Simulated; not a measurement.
# S4Os2, LDA: a self-consistent calculation at fixed positions

Program: an electronic-structure code (development build), plane waves with its own PAW datasets. The cell is a known structure type with other elements put in, at an estimated volume. It was generated, and needn't be a real material.

## Input

Lengths are in Å, energies in eV and positions fractional. Keys for the starting density, mixing and convergence are left out.

```yaml
crystal:
  lattice:
    - [5.516782, 0.0, 0.0]
    - [0.0, 5.516782, 0.0]
    - [0.0, 0.0, 3.901667]
  atoms:
    - { symbol: S, position: [0.313, 0.313, 0.0] }
    - { symbol: S, position: [0.187, 0.813, 0.5] }
    - { symbol: S, position: [0.687, 0.687, 0.0] }
    - { symbol: S, position: [0.813, 0.187, 0.5] }
    - { symbol: Os, position: [0.0, 0.0, 0.0] }
    - { symbol: Os, position: [0.5, 0.5, 0.5] }
kpoints:
  mp_grid: { grid: [3, 3, 5], shift: [0.0, 0.0, 0.5] }
magnetization:
  spin_polarized: false
scf:
  occupations: { method: fermi_dirac }
  lower_state_search: "off"
hamiltonian:
  pseudopotentials: { kind: paw }
  xc: lda
basis:
  ecutwfc: 420
```

## Result

- Free energy: -25715.4372 eV per cell, -4285.9062 eV per atom (its zero depends on the PAW datasets)
- Energy extrapolated to zero smearing: -25715.3897 eV per cell
- Valence electrons: 56
- k-points at the start of the run: 9
- Spin: not polarised

Electrons near each atom are the smooth valence density's integral over a sphere (radii in Å: S 1.32, Os 1.40). The spheres may overlap, only waves up to 11 Å⁻¹ are summed, and the values aren't ionic charges.

| Atom | Electrons |
|---|---|
| S 1 | 5.33 |
| S 2 | 5.33 |
| S 3 | 5.33 |
| S 4 | 5.33 |
| Os 5 | 14.80 |
| Os 6 | 14.80 |

Long-wave Fourier components of the smooth valence density, as the integral over the cell of the density times exp(-iG·r), in electrons:

| h k l | d, Å | Re | Im |
|---|---|---|---|
| 1 1 0 | 3.901 | 24.4 | 0.00 |
| 1 -1 0 | 3.901 | 24.4 | 0.00 |
| 0 1 1 | 3.186 | 14.8 | 0.00 |
| 0 1 -1 | 3.186 | 14.8 | 0.00 |
| 1 0 1 | 3.186 | 14.8 | 0.00 |
| 1 0 -1 | 3.186 | 14.8 | 0.00 |
| 1 1 1 | 2.759 | -7.31 | 0.00 |
| 1 1 -1 | 2.759 | -7.31 | 0.00 |
| 1 -1 1 | 2.759 | 7.31 | 0.00 |
| 1 -1 -1 | 2.759 | 7.31 | 0.00 |
| 0 2 0 | 2.758 | 10.4 | 0.00 |
| 2 0 0 | 2.758 | 10.4 | 0.00 |
| 1 2 0 | 2.467 | 4.47 | 0.00 |
| 1 -2 0 | 2.467 | -4.47 | 0.00 |

This state isn't known to be the ground state.
